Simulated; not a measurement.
# U2Ni4Ge4, PBE +U: a self-consistent calculation at fixed positions

Program: an electronic-structure code (development build), plane waves with its own PAW datasets. The cell matches entry 1540359 of the Crystallography Open Database, at 1.005 times its volume per atom.

## Input

Lengths are in Å, energies in eV and positions fractional. Keys for the starting density, mixing and convergence are left out.

```yaml
crystal:
  lattice:
    - [0.0, 0.0, 9.48090159]
    - [4.11333283, 0.0, 0.0]
    - [0.0, 4.11333283, 0.0]
  atoms:
    - { symbol: U, position: [0.0, 0.0, 0.0], spin: 2.0 }
    - { symbol: U, position: [0.5, 0.5, 0.5], spin: -2.0 }
    - { symbol: Ni, position: [0.25, 0.0, 0.5], spin: 2.0 }
    - { symbol: Ni, position: [0.75, 0.5, 0.0], spin: -2.0 }
    - { symbol: Ni, position: [0.25, 0.5, 0.0], spin: 2.0 }
    - { symbol: Ni, position: [0.75, 0.0, 0.5], spin: -2.0 }
    - { symbol: Ge, position: [0.376, 0.0, 0.0], spin: 0.0 }
    - { symbol: Ge, position: [0.876, 0.5, 0.5], spin: 0.0 }
    - { symbol: Ge, position: [0.124, 0.5, 0.5], spin: 0.0 }
    - { symbol: Ge, position: [0.624, 0.0, 0.0], spin: 0.0 }
kpoints:
  mp_grid: { grid: [2, 5, 5], shift: [0.0, 0.5, 0.5] }
magnetization:
  spin_polarized: true
scf:
  occupations: { method: fermi_dirac }
hamiltonian:
  pseudopotentials: { kind: paw }
  xc: pbe
  hubbard:
    projectors: all-electron-ortho-atomic
    sites: [{ species: U, l: f, u_eff: 4.36 }]
basis:
  ecutwfc: 420
```

## Result

- Free energy: -68720.7755 eV per cell, -6872.0775 eV per atom (its zero depends on the PAW datasets)
- Energy extrapolated to zero smearing: -68720.6745 eV per cell
- Valence electrons: 156
- k-points at the start of the run: 12
- Spin: collinear
- Total spin moment of the cell: about 0.0 μB

Electrons near each atom are the smooth valence density's integral over a sphere (radii in Å: U 1.40, Ni 1.38, Ge 1.40). The spheres may overlap, only waves up to 11 Å⁻¹ are summed, and the values aren't ionic charges. The spin moments are the program's own, from other spheres that don't overlap.

| Atom | Electrons | Spin moment, μB |
|---|---|---|
| U 1 | 11.03 | 2.65 |
| U 2 | 11.03 | -2.65 |
| Ni 3 | 17.77 | 0.00 |
| Ni 4 | 17.77 | 0.00 |
| Ni 5 | 17.77 | 0.00 |
| Ni 6 | 17.77 | 0.00 |
| Ge 7 | 13.33 | 0.02 |
| Ge 8 | 13.33 | -0.02 |
| Ge 9 | 13.33 | -0.02 |
| Ge 10 | 13.33 | 0.02 |

Long-wave Fourier components of the smooth valence density, as the integral over the cell of the density times exp(-iG·r), in electrons:

| h k l | d, Å | Re | Im |
|---|---|---|---|
| 2 0 0 | 4.740 | -44.5 | 0.00 |
| 1 0 1 | 3.773 | -15.8 | 0.00 |
| 1 0 -1 | 3.773 | -15.8 | 0.00 |
| 1 1 0 | 3.773 | -15.8 | 0.00 |
| 1 -1 0 | 3.773 | -15.8 | 0.00 |
| 0 1 1 | 2.909 | -5.27 | 0.00 |
| 0 1 -1 | 2.909 | -5.27 | 0.00 |
| 3 0 1 | 2.506 | 31.9 | 0.00 |
| 3 0 -1 | 2.506 | 31.9 | 0.00 |
| 3 1 0 | 2.506 | 31.9 | 0.00 |
| 3 -1 0 | 2.506 | 31.9 | 0.00 |
| 2 1 1 | 2.479 | 57.1 | 0.00 |
| 2 1 -1 | 2.479 | 57.1 | 0.00 |
| 2 -1 1 | 2.479 | 57.1 | 0.00 |

This state isn't known to be the ground state. An open f shell has many self-consistent states, and a run often ends in a higher one.
